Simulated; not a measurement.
# F10Ag2B2, PBE: a self-consistent calculation at fixed positions

Program: an electronic-structure code (development build), plane waves with its own PAW datasets. The cell is strained, with displaced atoms. It was generated, and needn't be a real material.

## Input

Lengths are in Å, energies in eV and positions fractional. Keys for the starting density, mixing and convergence are left out.

```yaml
crystal:
  lattice:
    - [6.51142, 0.026337, 0.178713]
    - [0.026337, 6.85246, 0.084995]
    - [0.107012, 0.050894, 3.93637]
  atoms:
    - { symbol: F, position: [0.310026, 0.581158, 0.197888] }
    - { symbol: F, position: [0.899213, 0.308871, 0.212716] }
    - { symbol: F, position: [0.168258, 0.914426, 0.223849] }
    - { symbol: F, position: [0.581672, 0.197431, 0.179711] }
    - { symbol: F, position: [0.712789, 0.407768, 0.776867] }
    - { symbol: F, position: [0.087657, 0.687924, 0.777224] }
    - { symbol: F, position: [0.813225, 0.098102, 0.805777] }
    - { symbol: F, position: [0.437742, 0.791757, 0.769111] }
    - { symbol: F, position: [0.244617, 0.241408, 0.680857] }
    - { symbol: F, position: [0.755815, 0.716385, 0.303261] }
    - { symbol: Ag, position: [0.242465, 0.233198, 0.218602] }
    - { symbol: Ag, position: [0.778657, 0.763193, 0.802244] }
    - { symbol: B, position: [0.252976, 0.763308, 0.987744] }
    - { symbol: B, position: [0.767409, 0.248112, 0.000261] }
kpoints:
  mp_grid: { grid: [3, 3, 5], shift: [0.0, 0.0, 0.0] }
magnetization:
  spin_polarized: false
scf:
  occupations: { method: fermi_dirac }
  lower_state_search: "off"
hamiltonian:
  pseudopotentials: { kind: paw }
  xc: pbe
basis:
  ecutwfc: 420
```

## Result

- Free energy: -23576.3487 eV per cell, -1684.0249 eV per atom (its zero depends on the PAW datasets)
- Energy extrapolated to zero smearing: -23576.3003 eV per cell
- Valence electrons: 114
- k-points at the start of the run: 23
- Spin: not polarised

Electrons near each atom are the smooth valence density's integral over a sphere (radii in Å: F 0.96, Ag 1.40, B 1.15). The spheres may overlap, only waves up to 11 Å⁻¹ are summed, and the values aren't ionic charges.

| Atom | Electrons |
|---|---|
| F 1 | 6.74 |
| F 2 | 6.90 |
| F 3 | 6.76 |
| F 4 | 6.85 |
| F 5 | 6.81 |
| F 6 | 6.78 |
| F 7 | 6.90 |
| F 8 | 6.78 |
| F 9 | 6.75 |
| F 10 | 6.69 |
| Ag 11 | 18.19 |
| Ag 12 | 18.07 |
| B 13 | 4.54 |
| B 14 | 6.81 |

Long-wave Fourier components of the smooth valence density, as its integral over the cell times exp(-iG·r), in electrons:

| h k l | d, Å | Re | Im |
|---|---|---|---|
| 0 1 0 | 6.851 | 0.98 | -0.97 |
| 1 0 0 | 6.504 | 5.38 | 1.63 |
| 1 1 0 | 4.733 | -14.3 | -0.37 |
| 1 -1 0 | 4.701 | 16.4 | -3.36 |
| 0 0 1 | 3.931 | 17.9 | -0.05 |
| 1 0 1 | 3.448 | -24.5 | 4.95 |
| 0 1 1 | 3.447 | -23.6 | 0.22 |
| 0 2 0 | 3.425 | -48.1 | -4.30 |
| 0 1 -1 | 3.373 | 25.6 | -0.39 |
| 1 0 -1 | 3.286 | 24.5 | 2.44 |
| 2 0 0 | 3.252 | -44.0 | 3.77 |
| 1 1 1 | 3.112 | 1.20 | 3.22 |
| 1 -1 1 | 3.049 | -7.07 | -1.21 |
| 1 2 0 | 3.039 | -6.03 | -0.12 |

This state isn't known to be the ground state.
